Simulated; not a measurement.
# Ag6Se4Cs2, a composed functional: a self-consistent calculation at fixed positions

Program: an electronic-structure code (development build), plane waves with its own PAW datasets. The cell is a known structure type with other elements put in, at an estimated volume. It was generated, and needn't be a real material.

## Input

Lengths are in Å, energies in eV and positions fractional. Keys for the starting density, mixing and convergence are left out.

```yaml
crystal:
  lattice:
    - [0.0, 4.457589, 0.0]
    - [8.422587, -2.228794, 0.0]
    - [3.63116, 0.0, -8.186457]
  atoms:
    - { symbol: Ag, position: [0.0568, 0.1136, 0.601] }
    - { symbol: Ag, position: [0.9432, 0.8864, 0.399] }
    - { symbol: Se, position: [0.5192, 0.0384, 0.7801] }
    - { symbol: Se, position: [0.4808, 0.9616, 0.2199] }
    - { symbol: Ag, position: [0.5922, 0.1844, 0.3559] }
    - { symbol: Ag, position: [0.4078, 0.8156, 0.6441] }
    - { symbol: Ag, position: [0.6891, 0.3782, 0.5587] }
    - { symbol: Ag, position: [0.3109, 0.6218, 0.4413] }
    - { symbol: Se, position: [0.1993, 0.3986, 0.3029] }
    - { symbol: Se, position: [0.8007, 0.6014, 0.6971] }
    - { symbol: Cs, position: [0.1358, 0.2716, 0.9531] }
    - { symbol: Cs, position: [0.8642, 0.7284, 0.0469] }
kpoints:
  mp_grid: { grid: [4, 3, 3], shift: [0.5, 0.5, 0.5] }
magnetization:
  spin_polarized: false
scf:
  occupations: { method: fermi_dirac }
  lower_state_search: "off"
hamiltonian:
  pseudopotentials: { kind: paw }
  xc: { exchange: r2scan, correlation: pbesol }
basis:
  ecutwfc: 500
```

## Result

- Free energy: -79009.8585 eV per cell, -6584.1549 eV per atom (its zero depends on the PAW datasets)
- Energy extrapolated to zero smearing: -79009.8583 eV per cell
- Valence electrons: 196
- k-points at the start of the run: 18
- Spin: not polarised

Electrons near each atom are the smooth valence density's integral over a sphere (radii in Å: Ag 1.40, Se 1.40, Cs 1.40). The spheres may overlap, only waves up to 11 Å⁻¹ are summed, and the values aren't ionic charges.

| Atom | Electrons |
|---|---|
| Ag 1 | 18.05 |
| Ag 2 | 18.05 |
| Se 3 | 15.10 |
| Se 4 | 15.10 |
| Ag 5 | 18.02 |
| Ag 6 | 18.02 |
| Ag 7 | 18.03 |
| Ag 8 | 18.03 |
| Se 9 | 15.04 |
| Se 10 | 15.04 |
| Cs 11 | 6.71 |
| Cs 12 | 6.71 |

Long-wave Fourier components of the smooth valence density, as its integral over the cell times exp(-iG·r), in electrons:

| h k l | d, Å | Re | Im |
|---|---|---|---|
| 0 0 1 | 8.187 | -73.9 | 0.00 |
| 0 1 0 | 7.699 | 18.5 | 0.00 |
| 0 1 1 | 7.269 | -3.54 | 0.00 |
| 0 1 -1 | 4.732 | 13.2 | 0.00 |
| 0 1 2 | 4.436 | -9.28 | 0.00 |
| 1 0 0 | 4.282 | -19.6 | 0.00 |
| 1 -1 0 | 4.282 | -19.6 | 0.00 |
| 0 2 1 | 4.201 | 24.8 | 0.00 |
| 0 0 2 | 4.093 | -12.3 | 0.00 |
| 1 0 1 | 3.983 | -13.1 | 0.00 |
| 1 -1 -1 | 3.983 | -13.1 | 0.00 |
| 0 2 0 | 3.850 | 6.54 | 0.00 |
| 0 2 2 | 3.635 | -24.6 | 0.00 |
| 1 0 -1 | 3.630 | 15.6 | 0.00 |

This state isn't known to be the ground state.
